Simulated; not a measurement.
# C4NSSiH11, a composed functional: a self-consistent calculation at fixed positions

Program: an electronic-structure code (development build), plane waves with its own PAW datasets. The system is an isolated atom, molecule or cluster in a periodic box.

## Input

Lengths are in Å, energies in eV and positions fractional. Keys for the starting density, mixing and convergence are left out.

```yaml
crystal:
  lattice:
    - [13.152929, 0.0, 0.0]
    - [0.0, 9.992223, 0.0]
    - [0.0, 0.0, 13.44627]
  atoms:
    - { symbol: C, position: [0.538707169, 0.552308066, 0.585237251] }
    - { symbol: C, position: [0.595846244, 0.476178319, 0.664437663] }
    - { symbol: C, position: [0.473149033, 0.458675852, 0.523638334] }
    - { symbol: "N", position: [0.510780038, 0.379422155, 0.459760786] }
    - { symbol: S, position: [0.639137455, 0.372332127, 0.427495291] }
    - { symbol: C, position: [0.642721288, 0.520239073, 0.351280692] }
    - { symbol: Si, position: [0.333181933, 0.454129559, 0.5505505] }
    - { symbol: H, position: [0.49113857, 0.627667873, 0.619810379] }
    - { symbol: H, position: [0.592168425, 0.603490375, 0.537107852] }
    - { symbol: H, position: [0.549819585, 0.39546787, 0.692567944] }
    - { symbol: H, position: [0.665180292, 0.436580204, 0.632565998] }
    - { symbol: H, position: [0.618159652, 0.542458325, 0.7233117] }
    - { symbol: H, position: [0.717140906, 0.56431341, 0.35873308] }
    - { symbol: H, position: [0.629841276, 0.494277947, 0.2766883] }
    - { symbol: H, position: [0.587324502, 0.587964805, 0.377082746] }
    - { symbol: H, position: [0.282859094, 0.395382376, 0.466145098] }
    - { symbol: H, position: [0.312688392, 0.378852142, 0.636006512] }
    - { symbol: H, position: [0.297036638, 0.586750993, 0.560721156] }
kpoints:
  mp_grid: { grid: [1, 1, 1], shift: [0.0, 0.0, 0.0] }
magnetization:
  spin_polarized: false
scf:
  occupations: { method: fermi_dirac }
  lower_state_search: "off"
hamiltonian:
  pseudopotentials: { kind: paw }
  xc: { exchange: r2scan, correlation: pbe }
basis:
  ecutwfc: 500
```

## Result

- Free energy: -3113.1699 eV per cell, -172.9539 eV per atom (its zero depends on the PAW datasets)
- Energy extrapolated to zero smearing: -3113.1699 eV per cell
- Valence electrons: 42
- k-points at the start of the run: 1
- Spin: not polarised

Electrons near each atom are the smooth valence density's integral over a sphere (radii in Å: C 1.06, N 1.02, S 1.32, Si 1.40, H 0.66). The spheres may overlap, only waves up to 11 Å⁻¹ are summed, and the values aren't ionic charges.

| Atom | Electrons |
|---|---|
| C 1 | 4.74 |
| C 2 | 4.72 |
| C 3 | 4.76 |
| N 4 | 5.34 |
| S 5 | 5.80 |
| C 6 | 4.64 |
| Si 7 | 4.36 |
| H 8 | 0.91 |
| H 9 | 0.90 |
| H 10 | 0.90 |
| H 11 | 0.90 |
| H 12 | 0.91 |
| H 13 | 0.90 |
| H 14 | 0.94 |
| H 15 | 0.93 |
| H 16 | 0.76 |
| H 17 | 0.78 |
| H 18 | 0.78 |

Long-wave Fourier components of the smooth valence density, as its integral over the cell times exp(-iG·r), in electrons:

| h k l | d, Å | Re | Im |
|---|---|---|---|
| 0 0 1 | 13.446 | -31.8 | 2.09 |
| 1 0 0 | 13.153 | -30.2 | 8.68 |
| 0 1 0 | 9.992 | -34.4 | -7.74 |
| 1 0 1 | 9.402 | 27.0 | -6.83 |
| 1 0 -1 | 9.402 | 19.1 | -1.59 |
| 0 1 1 | 8.020 | 24.5 | 4.48 |
| 0 1 -1 | 8.020 | 26.9 | 9.30 |
| 1 1 0 | 7.957 | 25.5 | -1.81 |
| 1 -1 0 | 7.957 | 24.1 | -12.6 |
| 1 1 1 | 6.848 | -21.0 | 0.39 |
| 1 1 -1 | 6.848 | -17.7 | -3.74 |
| 1 -1 1 | 6.848 | -22.2 | 11.5 |
| 1 -1 -1 | 6.848 | -13.8 | 4.57 |
| 0 0 2 | 6.723 | 11.6 | -1.60 |

This state isn't known to be the ground state.
